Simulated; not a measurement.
# YTe6Ba2Ru, r2SCAN +U: a self-consistent calculation at fixed positions

Program: an electronic-structure code (development build), plane waves with its own PAW datasets. The cell is a known structure type with other elements put in, at an estimated volume. It was generated, and needn't be a real material.

## Input

Lengths are in Å, energies in eV and positions fractional. Keys for the starting density, mixing and convergence are left out.

```yaml
crystal:
  lattice:
    - [3.714838, 3.778214, 5.3054]
    - [3.718778, -3.752312, 5.3054]
    - [7.49473, 0.0, 0.0]
  atoms:
    - { symbol: "Y", position: [0.5, 0.5, 0.0] }
    - { symbol: Te, position: [0.207, 0.749, 0.296] }
    - { symbol: Te, position: [0.793, 0.251, 0.704] }
    - { symbol: Te, position: [0.803, 0.247, 0.236] }
    - { symbol: Te, position: [0.197, 0.753, 0.764] }
    - { symbol: Ba, position: [0.752, 0.74, 0.258] }
    - { symbol: Ba, position: [0.248, 0.26, 0.742] }
    - { symbol: Ru, position: [0.0, 0.0, 0.5] }
    - { symbol: Te, position: [0.262, 0.188, 0.278] }
    - { symbol: Te, position: [0.738, 0.812, 0.722] }
kpoints:
  mp_grid: { grid: [3, 3, 3], shift: [0.0, 0.5, 0.0] }
magnetization:
  spin_polarized: false
scf:
  occupations: { method: gaussian, width: 0.0263 }
  lower_state_search: "off"
hamiltonian:
  pseudopotentials: { kind: paw }
  xc: r2scan
  hubbard:
    projectors: all-electron-ortho-atomic
    sites: [{ species: Ru, l: d, u_eff: 1.93 }]
basis:
  ecutwfc: 500
```

## Result

- Free energy: -63654.6256 eV per cell, -6365.4626 eV per atom (its zero depends on the PAW datasets)
- Energy extrapolated to zero smearing: -63654.6215 eV per cell
- Valence electrons: 143
- k-points at the start of the run: 14
- Spin: not polarised

Electrons near each atom are the smooth valence density's integral over a sphere (radii in Å: Y 1.40, Te 1.40, Ba 1.40, Ru 1.40). The spheres may overlap, only waves up to 11 Å⁻¹ are summed, and the values aren't ionic charges.

| Atom | Electrons |
|---|---|
| Y 1 | 8.95 |
| Te 2 | 14.32 |
| Te 3 | 14.32 |
| Te 4 | 14.31 |
| Te 5 | 14.31 |
| Ba 6 | 7.32 |
| Ba 7 | 7.32 |
| Ru 8 | 16.14 |
| Te 9 | 14.33 |
| Te 10 | 14.33 |

Eigenvalues of the Hubbard occupation matrices (for one spin):

- Ru 8 4d: 0.57 0.58 0.90 0.92 0.93

Long-wave Fourier components of the smooth valence density, as its integral over the cell times exp(-iG·r), in electrons:

| h k l | d, Å | Re | Im |
|---|---|---|---|
| 1 0 0 | 6.148 | 19.8 | 0.00 |
| 0 0 1 | 6.138 | -16.2 | 0.00 |
| 0 1 0 | 6.134 | 15.1 | 0.00 |
| 1 1 1 | 6.105 | -15.6 | 0.00 |
| 0 1 1 | 5.314 | -35.2 | 0.00 |
| 1 0 1 | 5.311 | -34.8 | 0.00 |
| 1 1 0 | 5.305 | 33.8 | 0.00 |
| 1 0 -1 | 3.765 | -6.70 | 0.00 |
| 1 -1 0 | 3.765 | 4.80 | 0.00 |
| 0 1 -1 | 3.758 | -7.62 | 0.00 |
| 2 1 1 | 3.749 | -7.80 | 0.00 |
| 1 1 2 | 3.747 | 6.29 | 0.00 |
| 1 2 1 | 3.744 | -7.63 | 0.00 |
| 1 -1 -1 | 3.212 | 3.05 | 0.00 |

This state isn't known to be the ground state.
